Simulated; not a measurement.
# O2Eu2Sn2, PBE: a self-consistent calculation at fixed positions

Program: an electronic-structure code (development build), plane waves with its own PAW datasets. The cell is a known structure type with other elements put in, at an estimated volume. It was generated, and needn't be a real material.

## Input

Lengths are in Å, energies in eV and positions fractional. Keys for the starting density, mixing and convergence are left out.

```yaml
crystal:
  lattice:
    - [4.079608, 0.0, 0.0]
    - [0.0, 4.079608, 0.0]
    - [0.0, 0.0, 8.355076]
  atoms:
    - { symbol: O, position: [0.25, 0.25, 0.1681] }
    - { symbol: O, position: [0.75, 0.75, 0.8319] }
    - { symbol: Eu, position: [0.25, 0.25, 0.83066] }
    - { symbol: Eu, position: [0.75, 0.75, 0.16934] }
    - { symbol: Sn, position: [0.25, 0.25, 0.44808] }
    - { symbol: Sn, position: [0.75, 0.75, 0.55192] }
kpoints:
  mp_grid: { grid: [5, 5, 2], shift: [0.5, 0.5, 0.0] }
magnetization:
  spin_polarized: false
scf:
  occupations: { method: fermi_dirac }
  lower_state_search: "off"
hamiltonian:
  pseudopotentials: { kind: paw }
  xc: pbe
basis:
  ecutwfc: 420
```

## Result

- Free energy: -30705.6273 eV per cell, -5117.6046 eV per atom (its zero depends on the PAW datasets)
- Energy extrapolated to zero smearing: -30704.7229 eV per cell
- Valence electrons: 74
- k-points at the start of the run: 12
- Spin: not polarised

Electrons near each atom are the smooth valence density's integral over a sphere (radii in Å: O 0.95, Eu 1.40, Sn 1.40). The spheres may overlap, only waves up to 11 Å⁻¹ are summed, and the values aren't ionic charges.

| Atom | Electrons |
|---|---|
| O 1 | 5.48 |
| O 2 | 5.48 |
| Eu 3 | 14.66 |
| Eu 4 | 14.66 |
| Sn 5 | 12.26 |
| Sn 6 | 12.26 |

Long-wave Fourier components of the smooth valence density, as its integral over the cell times exp(-iG·r), in electrons:

| h k l | d, Å | Re | Im |
|---|---|---|---|
| 0 0 1 | 8.355 | -3.71 | 0.00 |
| 0 0 2 | 4.178 | -1.90 | 0.00 |
| 0 1 1 | 3.666 | 4.96 | 0.00 |
| 0 1 -1 | 3.666 | -4.96 | 0.00 |
| 1 0 1 | 3.666 | 4.96 | 0.00 |
| 1 0 -1 | 3.666 | -4.96 | 0.00 |
| 0 1 2 | 2.919 | 17.9 | 0.00 |
| 0 1 -2 | 2.919 | -17.9 | 0.00 |
| 1 0 2 | 2.919 | 17.9 | 0.00 |
| 1 0 -2 | 2.919 | -17.9 | 0.00 |
| 1 1 0 | 2.885 | -43.2 | 0.00 |
| 1 -1 0 | 2.885 | 43.2 | 0.00 |
| 0 0 3 | 2.785 | -35.1 | 0.00 |
| 1 1 1 | 2.727 | 1.29 | 0.00 |

This state isn't known to be the ground state.
